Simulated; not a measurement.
# P2Zn2Ca, r2SCAN: a self-consistent calculation at fixed positions

Program: an electronic-structure code (development build), plane waves with its own PAW datasets. The cell is a crystal's, with a point defect. It was generated, and needn't be a real material.

## Input

Lengths are in Å, energies in eV and positions fractional. Keys for the starting density, mixing and convergence are left out.

```yaml
crystal:
  lattice:
    - [1.975653, 3.443055, 0.005371]
    - [-2.02407, 3.471009, -0.060605]
    - [0.111691, -0.053986, 6.929557]
  atoms:
    - { symbol: P, position: [0.332311, 0.34812, 0.634476] }
    - { symbol: Zn, position: [0.653205, 0.70361, 0.375037] }
    - { symbol: Zn, position: [0.391772, 0.286779, 0.247578] }
    - { symbol: P, position: [0.640147, 0.678732, 0.701268] }
    - { symbol: Ca, position: [0.07835, 0.961448, 0.928881] }
kpoints:
  mp_grid: { grid: [5, 5, 3], shift: [0.5, 0.5, 0.5] }
magnetization:
  spin_polarized: false
scf:
  occupations: { method: fermi_dirac }
  lower_state_search: "off"
hamiltonian:
  pseudopotentials: { kind: paw }
  xc: r2scan
basis:
  ecutwfc: 500
```

## Result

- Free energy: -9991.0019 eV per cell, -1998.2004 eV per atom (its zero depends on the PAW datasets)
- Energy extrapolated to zero smearing: -9990.9782 eV per cell
- Valence electrons: 44
- k-points at the start of the run: 38
- Spin: not polarised

Electrons near each atom are the smooth valence density's integral over a sphere (radii in Å: P 1.39, Zn 1.40, Ca 1.40). The spheres may overlap, only waves up to 11 Å⁻¹ are summed, and the values aren't ionic charges.

| Atom | Electrons |
|---|---|
| P 1 | 4.67 |
| Zn 2 | 11.45 |
| Zn 3 | 11.32 |
| P 4 | 4.95 |
| Ca 5 | 8.59 |

Long-wave Fourier components of the smooth valence density, as its integral over the cell times exp(-iG·r), in electrons:

| h k l | d, Å | Re | Im |
|---|---|---|---|
| 0 0 1 | 6.926 | -3.81 | -8.17 |
| 0 1 0 | 3.481 | -0.93 | 1.64 |
| 0 0 2 | 3.463 | -7.44 | 10.1 |
| 1 1 0 | 3.457 | -5.45 | -0.54 |
| 1 0 0 | 3.441 | -9.38 | -1.43 |
| 0 1 -1 | 3.156 | 11.5 | -8.71 |
| 1 1 -1 | 3.112 | 5.47 | -5.63 |
| 1 0 1 | 3.107 | 9.49 | 3.59 |
| 1 1 1 | 3.074 | 13.4 | 11.5 |
| 0 1 1 | 3.067 | 3.98 | 0.31 |
| 1 0 -1 | 3.057 | 8.14 | -17.2 |
| 0 1 -2 | 2.501 | 13.7 | 4.91 |
| 1 0 2 | 2.466 | 4.03 | 2.78 |
| 1 1 -2 | 2.466 | -0.92 | -6.38 |

This state isn't known to be the ground state.
